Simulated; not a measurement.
# Ag3Tb3Si3, PBE: a self-consistent calculation at fixed positions

Program: an electronic-structure code (development build), plane waves with its own PAW datasets. The cell is a known structure type with other elements put in, then strained and with its atoms displaced. It was generated, and needn't be a real material.

## Input

Lengths are in Å, energies in eV and positions fractional. Keys for the starting density, mixing and convergence are left out.

```yaml
crystal:
  lattice:
    - [7.268661, 0.005296, -0.012402]
    - [-3.629744, 6.053218, -0.050296]
    - [-0.007178, -0.037758, 4.082678]
  atoms:
    - { symbol: Ag, position: [0.976298, 0.976976, 0.002313] }
    - { symbol: Tb, position: [0.572127, 0.984674, 0.983954] }
    - { symbol: Tb, position: [0.415712, 0.408777, 0.997821] }
    - { symbol: Tb, position: [0.014106, 0.609856, 0.023145] }
    - { symbol: Si, position: [0.246046, 0.997116, 0.465342] }
    - { symbol: Si, position: [0.733418, 0.743144, 0.497641] }
    - { symbol: Si, position: [0.030102, 0.258098, 0.519708] }
    - { symbol: Ag, position: [0.322957, 0.646884, 0.511388] }
    - { symbol: Ag, position: [0.67233, 0.349546, 0.504669] }
kpoints:
  mp_grid: { grid: [3, 3, 5], shift: [0.5, 0.5, 0.0] }
magnetization:
  spin_polarized: false
scf:
  occupations: { method: fermi_dirac }
  lower_state_search: "off"
hamiltonian:
  pseudopotentials: { kind: paw }
  xc: pbe
basis:
  ecutwfc: 420
```

## Result

- Free energy: -54497.5986 eV per cell, -6055.2887 eV per atom (its zero depends on the PAW datasets)
- Energy extrapolated to zero smearing: -54496.3646 eV per cell
- Valence electrons: 126
- k-points at the start of the run: 23
- Spin: not polarised

Electrons near each atom are the smooth valence density's integral over a sphere (radii in Å: Ag 1.40, Tb 1.40, Si 1.40). The spheres may overlap, only waves up to 11 Å⁻¹ are summed, and the values aren't ionic charges.

| Atom | Electrons |
|---|---|
| Ag 1 | 18.30 |
| Tb 2 | 16.92 |
| Tb 3 | 16.96 |
| Tb 4 | 16.96 |
| Si 5 | 3.19 |
| Si 6 | 3.28 |
| Si 7 | 3.20 |
| Ag 8 | 18.38 |
| Ag 9 | 18.26 |

Long-wave Fourier components of the smooth valence density, as its integral over the cell times exp(-iG·r), in electrons:

| h k l | d, Å | Re | Im |
|---|---|---|---|
| 1 0 0 | 6.236 | -8.64 | -0.88 |
| 1 -1 0 | 6.228 | -5.88 | -1.29 |
| 0 1 0 | 6.055 | -10.8 | 5.42 |
| 0 0 1 | 4.082 | 21.2 | 0.64 |
| 2 -1 0 | 3.634 | 24.9 | -18.0 |
| 1 1 0 | 3.531 | 23.5 | 26.7 |
| 1 -2 0 | 3.527 | 22.3 | 22.7 |
| 1 0 -1 | 3.435 | 15.3 | 4.23 |
| 1 -1 1 | 3.425 | 13.0 | -1.22 |
| 0 1 -1 | 3.414 | 19.8 | 3.32 |
| 1 -1 -1 | 3.404 | 18.5 | -0.82 |
| 1 0 1 | 3.396 | 14.6 | -3.38 |
| 0 1 1 | 3.356 | 21.6 | 5.65 |
| 2 0 0 | 3.118 | 21.0 | 1.49 |

This state isn't known to be the ground state.
